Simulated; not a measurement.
# Br4Se4, a composed functional: a self-consistent calculation at fixed positions

Program: an electronic-structure code (development build), plane waves with its own PAW datasets. The cell is a slab in vacuum. It was generated, and needn't be a real material.

## Input

Lengths are in Å, energies in eV and positions fractional. Keys for the starting density, mixing and convergence are left out.

```yaml
crystal:
  lattice:
    - [6.761962, 0.0, 0.0]
    - [-3.694756, -14.294627, 0.0]
    - [0.0, 0.0, 19.19377564]
  atoms:
    - { symbol: Br, position: [0.436176, 0.794335, 0.54164606] }
    - { symbol: Br, position: [0.972194, 0.166902, 0.4428519] }
    - { symbol: Br, position: [0.868298, 0.642274, 0.50834958] }
    - { symbol: Br, position: [0.613632, 0.32525, 0.46568602] }
    - { symbol: Se, position: [0.570748, 0.947351, 0.45464773] }
    - { symbol: Se, position: [0.418496, 0.039825, 0.48506908] }
    - { symbol: Se, position: [0.375194, 0.51439, 0.5571481] }
    - { symbol: Se, position: [0.051345, 0.409895, 0.52799572] }
kpoints:
  mp_grid: { grid: [3, 2, 1], shift: [0.0, 0.5, 0.0] }
magnetization:
  spin_polarized: false
scf:
  occupations: { method: gaussian, width: 0.0213 }
  lower_state_search: "off"
hamiltonian:
  pseudopotentials: { kind: paw }
  xc: { exchange: { rpw86: 0.83, b88: 0.17 }, correlation: lyp }
efield:
  axis: 3
  dipole_correction: true
basis:
  ecutwfc: 420
```

## Result

- Free energy: -33246.8080 eV per cell, -4155.8510 eV per atom (its zero depends on the PAW datasets)
- Energy extrapolated to zero smearing: -33246.8080 eV per cell
- Valence electrons: 92
- k-points at the start of the run: 3
- Spin: not polarised

Electrons near each atom are the smooth valence density's integral over a sphere (radii in Å: Br 1.40, Se 1.40). The spheres may overlap, only waves up to 11 Å⁻¹ are summed, and the values aren't ionic charges.

| Atom | Electrons |
|---|---|
| Br 1 | 5.82 |
| Br 2 | 5.80 |
| Br 3 | 5.78 |
| Br 4 | 5.80 |
| Se 5 | 15.08 |
| Se 6 | 15.12 |
| Se 7 | 14.54 |
| Se 8 | 14.51 |

Long-wave Fourier components of the smooth valence density, as its integral over the cell times exp(-iG·r), in electrons:

| h k l | d, Å | Re | Im |
|---|---|---|---|
| 0 0 1 | 19.194 | -87.8 | 0.60 |
| 0 1 0 | 14.295 | -1.05 | -5.92 |
| 0 1 1 | 11.464 | -2.62 | -7.63 |
| 0 1 -1 | 11.464 | 3.97 | 19.0 |
| 0 0 2 | 9.597 | 76.1 | -1.13 |
| 0 1 2 | 7.968 | 6.04 | 19.5 |
| 0 1 -2 | 7.968 | -5.29 | -29.7 |
| 0 2 0 | 7.147 | 31.8 | 9.38 |
| 0 2 1 | 6.698 | -31.5 | -6.94 |
| 0 2 -1 | 6.698 | -29.6 | -11.2 |
| 1 -1 0 | 6.612 | -22.7 | 20.8 |
| 1 0 0 | 6.547 | -22.0 | -8.68 |
| 0 0 3 | 6.398 | -59.5 | 1.48 |
| 1 -1 1 | 6.251 | 18.3 | -14.9 |

This state isn't known to be the ground state.
